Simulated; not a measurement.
# N2Mo2I2, r2SCAN: a self-consistent calculation at fixed positions

Program: an electronic-structure code (development build), plane waves with its own PAW datasets. The cell is a known structure type with other elements put in, then strained and with its atoms displaced. It was generated, and needn't be a real material.

## Input

Lengths are in Å, energies in eV and positions fractional. Keys for the starting density, mixing and convergence are left out.

```yaml
crystal:
  lattice:
    - [4.012598, -0.002531, 0.027867]
    - [-0.002257, 3.555735, 0.040977]
    - [0.063321, 0.104394, 9.43298]
  atoms:
    - { symbol: "N", position: [0.000585, 0.994227, 0.968526] }
    - { symbol: "N", position: [0.493667, 0.501772, 0.030481] }
    - { symbol: Mo, position: [0.992681, 0.516967, 0.070404] }
    - { symbol: Mo, position: [0.510881, 0.003584, 0.923927] }
    - { symbol: I, position: [0.006119, 0.009221, 0.317037] }
    - { symbol: I, position: [0.508643, 0.513518, 0.68322] }
kpoints:
  mp_grid: { grid: [5, 5, 2], shift: [0.0, 0.0, 0.0] }
magnetization:
  spin_polarized: false
scf:
  occupations: { method: gaussian, width: 0.0438 }
  lower_state_search: "off"
hamiltonian:
  pseudopotentials: { kind: paw }
  xc: r2scan
basis:
  ecutwfc: 500
```

## Result

- Free energy: -25761.6248 eV per cell, -4293.6041 eV per atom (its zero depends on the PAW datasets)
- Energy extrapolated to zero smearing: -25761.6205 eV per cell
- Valence electrons: 72
- k-points at the start of the run: 26
- Spin: not polarised

Electrons near each atom are the smooth valence density's integral over a sphere (radii in Å: N 1.02, Mo 1.40, I 1.40). The spheres may overlap, only waves up to 11 Å⁻¹ are summed, and the values aren't ionic charges.

| Atom | Electrons |
|---|---|
| N 1 | 5.13 |
| N 2 | 5.10 |
| Mo 3 | 13.04 |
| Mo 4 | 12.98 |
| I 5 | 15.09 |
| I 6 | 15.11 |

Long-wave Fourier components of the smooth valence density, as its integral over the cell times exp(-iG·r), in electrons:

| h k l | d, Å | Re | Im |
|---|---|---|---|
| 0 0 1 | 9.431 | 19.6 | 0.45 |
| 0 0 2 | 4.715 | 2.76 | 0.55 |
| 1 0 0 | 4.012 | 0.01 | 1.14 |
| 1 0 1 | 3.710 | -1.02 | -27.4 |
| 1 0 -1 | 3.674 | 1.25 | 28.6 |
| 0 1 0 | 3.555 | 0.07 | 1.25 |
| 0 1 1 | 3.352 | -1.11 | -10.5 |
| 0 1 -1 | 3.302 | 0.85 | 11.8 |
| 0 0 3 | 3.143 | 29.1 | 0.18 |
| 1 0 2 | 3.077 | 0.94 | 5.82 |
| 1 0 -2 | 3.035 | -0.04 | -5.21 |
| 0 1 2 | 2.870 | 1.34 | 28.9 |
| 0 1 -2 | 2.808 | -2.08 | -27.5 |
| 1 -1 0 | 2.663 | 10.9 | -0.23 |

This state isn't known to be the ground state.
